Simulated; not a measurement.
# In10Ti4, a composed functional: a self-consistent calculation at fixed positions

Program: an electronic-structure code (development build), plane waves with its own PAW datasets. The cell is a slab in vacuum. It was generated, and needn't be a real material.

## Input

Lengths are in Å, energies in eV and positions fractional. Keys for the starting density, mixing and convergence are left out.

```yaml
crystal:
  lattice:
    - [9.448475, 0.0, 0.0]
    - [1.163656, -10.136543, 0.0]
    - [0.0, 0.0, 18.7198612]
  atoms:
    - { symbol: In, position: [0.490716, 0.994009, 0.47961249] }
    - { symbol: In, position: [0.007353, 0.506012, 0.46132117] }
    - { symbol: Ti, position: [0.654557, 0.166756, 0.54593681] }
    - { symbol: Ti, position: [0.170947, 0.332626, 0.53123042] }
    - { symbol: Ti, position: [0.306095, 0.835567, 0.54493087] }
    - { symbol: Ti, position: [0.833741, 0.705984, 0.53724251] }
    - { symbol: In, position: [0.191306, 0.054159, 0.46754049] }
    - { symbol: In, position: [0.056803, 0.802156, 0.4540632] }
    - { symbol: In, position: [0.780943, 0.950095, 0.46153259] }
    - { symbol: In, position: [0.947939, 0.199254, 0.45574534] }
    - { symbol: In, position: [0.299071, 0.565703, 0.47611816] }
    - { symbol: In, position: [0.434606, 0.295558, 0.46204436] }
    - { symbol: In, position: [0.716291, 0.427071, 0.47322035] }
    - { symbol: In, position: [0.582203, 0.701057, 0.47678683] }
kpoints:
  mp_grid: { grid: [2, 2, 1], shift: [0.0, 0.5, 0.0] }
magnetization:
  spin_polarized: false
scf:
  occupations: { method: fermi_dirac }
  lower_state_search: "off"
hamiltonian:
  pseudopotentials: { kind: paw }
  xc: { exchange: rpw86, correlation: vwn5 }
efield:
  axis: 3
  dipole_correction: true
basis:
  ecutwfc: 420
```

## Result

- Free energy: -67191.0492 eV per cell, -4799.3607 eV per atom (its zero depends on the PAW datasets)
- Energy extrapolated to zero smearing: -67190.7192 eV per cell
- Valence electrons: 178
- k-points at the start of the run: 2
- Spin: not polarised

Electrons near each atom are the smooth valence density's integral over a sphere (radii in Å: In 1.40, Ti 1.40). The spheres may overlap, only waves up to 11 Å⁻¹ are summed, and the values aren't ionic charges.

| Atom | Electrons |
|---|---|
| In 1 | 11.63 |
| In 2 | 11.62 |
| Ti 3 | 10.65 |
| Ti 4 | 10.73 |
| Ti 5 | 10.65 |
| Ti 6 | 10.71 |
| In 7 | 11.61 |
| In 8 | 11.51 |
| In 9 | 11.57 |
| In 10 | 11.52 |
| In 11 | 11.49 |
| In 12 | 11.53 |
| In 13 | 11.45 |
| In 14 | 11.54 |

Long-wave Fourier components of the smooth valence density, as its integral over the cell times exp(-iG·r), in electrons:

| h k l | d, Å | Re | Im |
|---|---|---|---|
| 0 0 1 | 18.720 | -170 | -14.9 |
| 0 1 0 | 10.136 | 4.36 | 0.98 |
| 1 0 0 | 9.387 | 2.44 | -1.02 |
| 0 0 2 | 9.360 | 150 | 27.6 |
| 0 1 1 | 8.914 | -5.23 | -0.71 |
| 0 1 -1 | 8.914 | -2.42 | -1.37 |
| 1 0 1 | 8.391 | -1.61 | -3.48 |
| 1 0 -1 | 8.391 | -1.88 | 5.62 |
| 1 1 0 | 7.316 | -8.65 | 3.53 |
| 0 1 2 | 6.877 | 4.93 | 0.58 |
| 0 1 -2 | 6.877 | -0.19 | 1.81 |
| 1 1 1 | 6.814 | 9.02 | -5.41 |
| 1 1 -1 | 6.814 | 8.43 | -0.69 |
| 1 0 2 | 6.628 | -0.43 | 6.87 |

This state isn't known to be the ground state.
